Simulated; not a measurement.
# Sn12O24, PBE +U: a self-consistent calculation at fixed positions

Program: an electronic-structure code (development build), plane waves with its own PAW datasets. The cell is a crystal's, with a point defect. It was generated, and needn't be a real material.

## Input

Lengths are in Å, energies in eV and positions fractional. Keys for the starting density, mixing and convergence are left out.

```yaml
crystal:
  lattice:
    - [4.80691032, 4.80691032, 0.0]
    - [-4.80691032, 4.80691032, 0.0]
    - [0.0, 0.0, 9.51768244]
  atoms:
    - { symbol: Sn, position: [0.0, 0.009378332, 0.007974772] }
    - { symbol: Sn, position: [0.0, 0.0, 0.333333333] }
    - { symbol: Sn, position: [0.0, 0.009378332, 0.658691895] }
    - { symbol: Sn, position: [0.5, 0.5, 0.0] }
    - { symbol: Sn, position: [0.5, 0.5, 0.333333333] }
    - { symbol: Sn, position: [0.5, 0.5, 0.666666667] }
    - { symbol: Sn, position: [0.5, 0.0, 0.166666667] }
    - { symbol: Sn, position: [0.5, 0.0, 0.5] }
    - { symbol: Sn, position: [0.5, 0.0, 0.833333333] }
    - { symbol: Sn, position: [0.0, 0.5, 0.166666667] }
    - { symbol: Sn, position: [0.0, 0.5, 0.5] }
    - { symbol: Sn, position: [0.0, 0.485418645, 0.833333333] }
    - { symbol: O, position: [0.304, 0.0, 0.0] }
    - { symbol: O, position: [0.304, 0.0, 0.333333333] }
    - { symbol: O, position: [0.304, 0.0, 0.666666667] }
    - { symbol: O, position: [0.804, 0.5, 0.0] }
    - { symbol: O, position: [0.804, 0.5, 0.333333333] }
    - { symbol: O, position: [0.804, 0.5, 0.666666667] }
    - { symbol: O, position: [0.696, 0.0, 0.0] }
    - { symbol: O, position: [0.696, 0.0, 0.333333333] }
    - { symbol: O, position: [0.696, 0.0, 0.666666667] }
    - { symbol: O, position: [0.196, 0.5, 0.0] }
    - { symbol: O, position: [0.196, 0.5, 0.333333333] }
    - { symbol: O, position: [0.196, 0.5, 0.666666667] }
    - { symbol: O, position: [0.5, 0.696, 0.166666667] }
    - { symbol: O, position: [0.5, 0.696, 0.5] }
    - { symbol: O, position: [0.5, 0.696, 0.833333333] }
    - { symbol: O, position: [0.0, 0.196, 0.166666667] }
    - { symbol: O, position: [0.0, 0.196, 0.5] }
    - { symbol: O, position: [0.0, 0.196, 0.833333333] }
    - { symbol: O, position: [0.5, 0.304, 0.166666667] }
    - { symbol: O, position: [0.5, 0.304, 0.5] }
    - { symbol: O, position: [0.5, 0.304, 0.833333333] }
    - { symbol: O, position: [0.0, 0.804, 0.166666667] }
    - { symbol: O, position: [0.0, 0.804, 0.5] }
    - { symbol: O, position: [0.0, 0.804, 0.833333333], spin: 1.0 }
kpoints:
  mp_grid: { grid: [3, 3, 2], shift: [0.0, 0.0, 0.5] }
magnetization:
  spin_polarized: true
scf:
  occupations: { method: fermi_dirac, width: 0.0637 }
hamiltonian:
  pseudopotentials: { kind: paw }
  xc: pbe
  hubbard:
    projectors: all-electron-ortho-atomic
    sites: [{ species: O, l: p, u_eff: 7.26 }]
basis:
  ecutwfc: 420
total_charge: 1
```

## Result

- Free energy: -85853.9560 eV per cell, -2384.8321 eV per atom (its zero depends on the PAW datasets)
- Energy extrapolated to zero smearing: -85853.9560 eV per cell
- Valence electrons: 311
- k-points at the start of the run: 4
- Spin: collinear

Electrons near each atom are the smooth valence density's integral over a sphere (radii in Å: Sn 1.40, O 0.95). The spheres may overlap, only waves up to 11 Å⁻¹ are summed, and the values aren't ionic charges. The spin moments are the program's own, from other spheres that don't overlap.

| Atom | Electrons | Spin moment, μB |
|---|---|---|
| Sn 1 | 12.56 | 0.00 |
| Sn 2 | 12.52 | 0.00 |
| Sn 3 | 12.56 | 0.00 |
| Sn 4 | 12.52 | 0.00 |
| Sn 5 | 12.52 | 0.00 |
| Sn 6 | 12.52 | 0.00 |
| Sn 7 | 12.52 | 0.00 |
| Sn 8 | 12.52 | 0.00 |
| Sn 9 | 12.53 | 0.00 |
| Sn 10 | 12.52 | 0.00 |
| Sn 11 | 12.52 | 0.00 |
| Sn 12 | 12.57 | 0.00 |
| O 13 | 5.84 | 0.01 |
| O 14 | 5.84 | 0.00 |
| O 15 | 5.84 | 0.01 |
| O 16 | 5.84 | 0.00 |
| O 17 | 5.84 | 0.00 |
| O 18 | 5.84 | 0.00 |
| O 19 | 5.84 | 0.01 |
| O 20 | 5.84 | 0.00 |
| O 21 | 5.84 | 0.01 |
| O 22 | 5.84 | 0.00 |
| O 23 | 5.84 | 0.00 |
| O 24 | 5.84 | 0.00 |
| O 25 | 5.84 | 0.00 |
| O 26 | 5.84 | 0.00 |
| O 27 | 5.85 | 0.00 |
| O 28 | 5.88 | 0.00 |
| O 29 | 5.88 | 0.00 |
| O 30 | 5.87 | 0.00 |
| O 31 | 5.84 | 0.00 |
| O 32 | 5.84 | 0.00 |
| O 33 | 5.84 | 0.00 |
| O 34 | 5.85 | 0.00 |
| O 35 | 5.85 | 0.00 |
| O 36 | 5.52 | 0.86 |

Long-wave Fourier components of the smooth valence density, as its integral over the cell times exp(-iG·r), in electrons:

| h k l | d, Å | Re | Im |
|---|---|---|---|
| 0 0 1 | 9.518 | -0.68 | -1.18 |
| 0 1 0 | 6.798 | -0.13 | -2.69 |
| 1 0 0 | 6.798 | -0.33 | 0.00 |
| 0 1 1 | 5.532 | 1.12 | -1.88 |
| 0 1 -1 | 5.532 | -2.19 | -0.03 |
| 1 0 1 | 5.532 | -0.63 | -1.09 |
| 1 0 -1 | 5.532 | -0.63 | 1.09 |
| 1 1 0 | 4.807 | -0.09 | -2.44 |
| 1 -1 0 | 4.807 | -0.09 | 2.44 |
| 0 0 2 | 4.759 | 1.04 | -1.81 |
| 1 1 1 | 4.291 | 1.02 | -1.69 |
| 1 1 -1 | 4.291 | -1.97 | -0.04 |
| 1 -1 1 | 4.291 | -1.97 | 0.04 |
| 1 -1 -1 | 4.291 | 1.02 | 1.69 |

This state isn't known to be the ground state.
